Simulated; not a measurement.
# Pr2Pt10, PBE: a self-consistent calculation at fixed positions

Program: an electronic-structure code (development build), plane waves with its own PAW datasets. The cell is disordered. It was generated, and needn't be a real material.

## Input

Lengths are in Å, energies in eV and positions fractional. Keys for the starting density, mixing and convergence are left out.

```yaml
crystal:
  lattice:
    - [6.139904, -0.587838, 0.648462]
    - [1.534926, 6.671361, 0.411883]
    - [0.061353, 0.350898, 5.841646]
  atoms:
    - { symbol: Pr, position: [0.937199, 0.524959, 0.601461] }
    - { symbol: Pr, position: [0.250945, 0.111043, 0.8113] }
    - { symbol: Pt, position: [0.275194, 0.519326, 0.933444] }
    - { symbol: Pt, position: [0.797499, 0.027682, 0.983748] }
    - { symbol: Pt, position: [0.402361, 0.027788, 0.286952] }
    - { symbol: Pt, position: [0.896376, 0.432441, 0.120711] }
    - { symbol: Pt, position: [0.594299, 0.302121, 0.421358] }
    - { symbol: Pt, position: [0.54088, 0.756848, 0.013094] }
    - { symbol: Pt, position: [0.674874, 0.923271, 0.598785] }
    - { symbol: Pt, position: [0.989257, 0.116996, 0.406245] }
    - { symbol: Pt, position: [0.399125, 0.653923, 0.48581] }
    - { symbol: Pt, position: [0.116764, 0.798989, 0.192651] }
kpoints:
  mp_grid: { grid: [3, 3, 3], shift: [0.0, 0.0, 0.0] }
magnetization:
  spin_polarized: false
scf:
  occupations: { method: fermi_dirac }
  lower_state_search: "off"
hamiltonian:
  pseudopotentials: { kind: paw }
  xc: pbe
basis:
  ecutwfc: 420
```

## Result

- Free energy: -139100.7523 eV per cell, -11591.7294 eV per atom (its zero depends on the PAW datasets)
- Energy extrapolated to zero smearing: -139100.2513 eV per cell
- Valence electrons: 206
- k-points at the start of the run: 14
- Spin: not polarised

Electrons near each atom are the smooth valence density's integral over a sphere (radii in Å: Pr 1.40, Pt 1.40). The spheres may overlap, only waves up to 11 Å⁻¹ are summed, and the values aren't ionic charges.

| Atom | Electrons |
|---|---|
| Pr 1 | 10.41 |
| Pr 2 | 10.45 |
| Pt 3 | 16.99 |
| Pt 4 | 16.90 |
| Pt 5 | 17.18 |
| Pt 6 | 16.97 |
| Pt 7 | 17.05 |
| Pt 8 | 17.07 |
| Pt 9 | 17.10 |
| Pt 10 | 17.13 |
| Pt 11 | 16.96 |
| Pt 12 | 17.11 |

Long-wave Fourier components of the smooth valence density, as its integral over the cell times exp(-iG·r), in electrons:

| h k l | d, Å | Re | Im |
|---|---|---|---|
| 0 1 0 | 6.755 | 16.2 | 10.7 |
| 1 0 0 | 6.117 | -9.57 | 1.68 |
| 0 0 1 | 5.784 | -0.58 | -26.9 |
| 1 1 0 | 4.843 | 9.29 | -4.01 |
| 0 1 1 | 4.647 | -10.4 | 6.40 |
| 1 0 1 | 4.416 | 7.69 | -12.4 |
| 1 -1 0 | 4.278 | -19.8 | 29.3 |
| 0 1 -1 | 4.177 | -3.87 | 20.9 |
| 1 1 1 | 4.026 | -24.0 | -16.6 |
| 1 0 -1 | 4.018 | 15.6 | 0.03 |
| 1 1 -1 | 3.464 | 3.75 | 20.3 |
| 1 -1 -1 | 3.443 | 24.0 | -5.76 |
| 1 -1 1 | 3.436 | -27.4 | 31.6 |
| 0 2 0 | 3.378 | 21.9 | -8.41 |

This state isn't known to be the ground state.
